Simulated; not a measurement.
# TiZn2, a composed functional: a self-consistent calculation at fixed positions

Program: an electronic-structure code (development build), plane waves with its own PAW datasets. The cell is a known structure type with other elements put in, at an estimated volume. It was generated, and needn't be a real material.

## Input

Lengths are in Å, energies in eV and positions fractional. Keys for the starting density, mixing and convergence are left out.

```yaml
crystal:
  lattice:
    - [1.98413674, 3.43662345, 0.0]
    - [-1.98413674, 3.43662345, 0.0]
    - [0.0, 0.0, 2.91337558]
  atoms:
    - { symbol: Ti, position: [0.0, 0.0, 0.0], spin: 1.0 }
    - { symbol: Zn, position: [0.3333, 0.3334, 0.5] }
    - { symbol: Zn, position: [0.6666, 0.6667, 0.5] }
kpoints:
  mp_grid: { grid: [3, 3, 4], shift: [0, 0, 0] }
magnetization:
  spin_polarized: true
scf:
  occupations: { method: gaussian, width: 0.2946 }
hamiltonian:
  pseudopotentials: { kind: paw }
  xc:
    exchange: pbe
    correlation: pbe
    exx: { coeff: 0.322, omega: 0.182 }
basis:
  ecutwfc: 420
```

## Result

The hybrid ran on the mesh above. Its free energy and density were then corrected to a 5×5×6 mesh, by adding the change that a PBE run showed between the two meshes.

- Free energy: -9136.7727 eV per cell, -3045.5909 eV per atom (its zero depends on the PAW datasets)
- Valence electrons: 36
- k-points at the start of the run: 12
- Spin: collinear, with every site's spin moment under 0.01 μB

Electrons near each atom are the smooth valence density's integral over a sphere (radii in Å: Ti 1.40, Zn 1.40). The spheres may overlap, only waves up to 11 Å⁻¹ are summed, and the values aren't ionic charges.

| Atom | Electrons |
|---|---|
| Ti 1 | 10.98 |
| Zn 2 | 11.95 |
| Zn 3 | 11.95 |

Long-wave Fourier components of the smooth valence density, as the integral over the cell of the density times exp(-iG·r), in electrons:

| h k l | d, Å | Re | Im |
|---|---|---|---|
| 0 1 0 | 3.437 | -1.07 | 0.00 |
| 1 0 0 | 3.437 | -1.07 | 0.00 |
| 1 1 0 | 3.437 | -1.06 | 0.00 |
| 0 0 1 | 2.913 | -9.82 | 0.00 |
| 0 1 1 | 2.222 | 12.2 | 0.00 |
| 0 1 -1 | 2.222 | 12.2 | 0.00 |
| 1 0 1 | 2.222 | 12.2 | 0.00 |
| 1 0 -1 | 2.222 | 12.2 | 0.00 |
| 1 1 1 | 2.222 | 12.2 | 0.00 |
| 1 1 -1 | 2.222 | 12.2 | 0.00 |
| 1 -1 0 | 1.984 | 17.4 | 0.01 |
| 1 2 0 | 1.984 | 17.4 | 0.00 |
| 2 1 0 | 1.984 | 17.4 | 0.00 |
| 0 2 0 | 1.718 | -1.58 | 0.00 |

This state isn't known to be the ground state.
